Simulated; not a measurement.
# ThAs, a composed functional: a self-consistent calculation at fixed positions

Program: an electronic-structure code (development build), plane waves with its own PAW datasets. The cell is strained, with displaced atoms. It was generated, and needn't be a real material.

## Input

Lengths are in Å, energies in eV and positions fractional. Keys for the starting density, mixing and convergence are left out.

```yaml
crystal:
  lattice:
    - [0.023314, 3.085836, 3.116282]
    - [3.045141, 0.027215, 3.112381]
    - [2.997059, 3.033854, 0.075297]
  atoms:
    - { symbol: Th, position: [0.00703, 0.986752, 0.006906] }
    - { symbol: As, position: [0.499396, 0.502357, 0.506514] }
kpoints:
  mp_grid: { grid: [5, 5, 5], shift: [0.0, 0.5, 0.5] }
magnetization:
  spin_polarized: false
scf:
  occupations: { method: fermi_dirac }
  lower_state_search: "off"
hamiltonian:
  pseudopotentials: { kind: paw }
  xc: { exchange: { pbe: 0.32, slater: 0.68 }, correlation: vwn5 }
basis:
  ecutwfc: 420
```

## Result

- Free energy: -17837.8879 eV per cell, -8918.9439 eV per atom (its zero depends on the PAW datasets)
- Energy extrapolated to zero smearing: -17837.8595 eV per cell
- Valence electrons: 27
- k-points at the start of the run: 63
- Spin: not polarised

Electrons near each atom are the smooth valence density's integral over a sphere (radii in Å: Th 1.40, As 1.40). The spheres may overlap, only waves up to 11 Å⁻¹ are summed, and the values aren't ionic charges.

| Atom | Electrons |
|---|---|
| Th 1 | 8.50 |
| As 2 | 14.29 |

Long-wave Fourier components of the smooth valence density, as its integral over the cell times exp(-iG·r), in electrons:

| h k l | d, Å | Re | Im |
|---|---|---|---|
| 1 1 1 | 3.562 | -6.08 | 0.56 |
| 1 0 0 | 3.526 | -6.12 | -0.27 |
| 0 1 0 | 3.521 | -6.13 | 0.59 |
| 0 0 1 | 3.447 | -6.15 | 0.24 |
| 1 1 0 | 3.075 | 14.3 | 0.04 |
| 1 0 1 | 3.045 | 14.1 | -0.72 |
| 0 1 1 | 3.009 | 13.9 | -0.41 |
| 2 1 1 | 2.193 | 9.43 | -0.46 |
| 1 2 1 | 2.176 | 9.30 | -0.40 |
| 1 -1 0 | 2.150 | 9.13 | -0.04 |
| 0 1 -1 | 2.136 | 9.07 | 0.38 |
| 1 1 2 | 2.131 | 8.99 | -0.77 |
| 1 0 -1 | 2.126 | 8.99 | 0.34 |
| 2 2 1 | 1.873 | -5.85 | 0.44 |

This state isn't known to be the ground state.
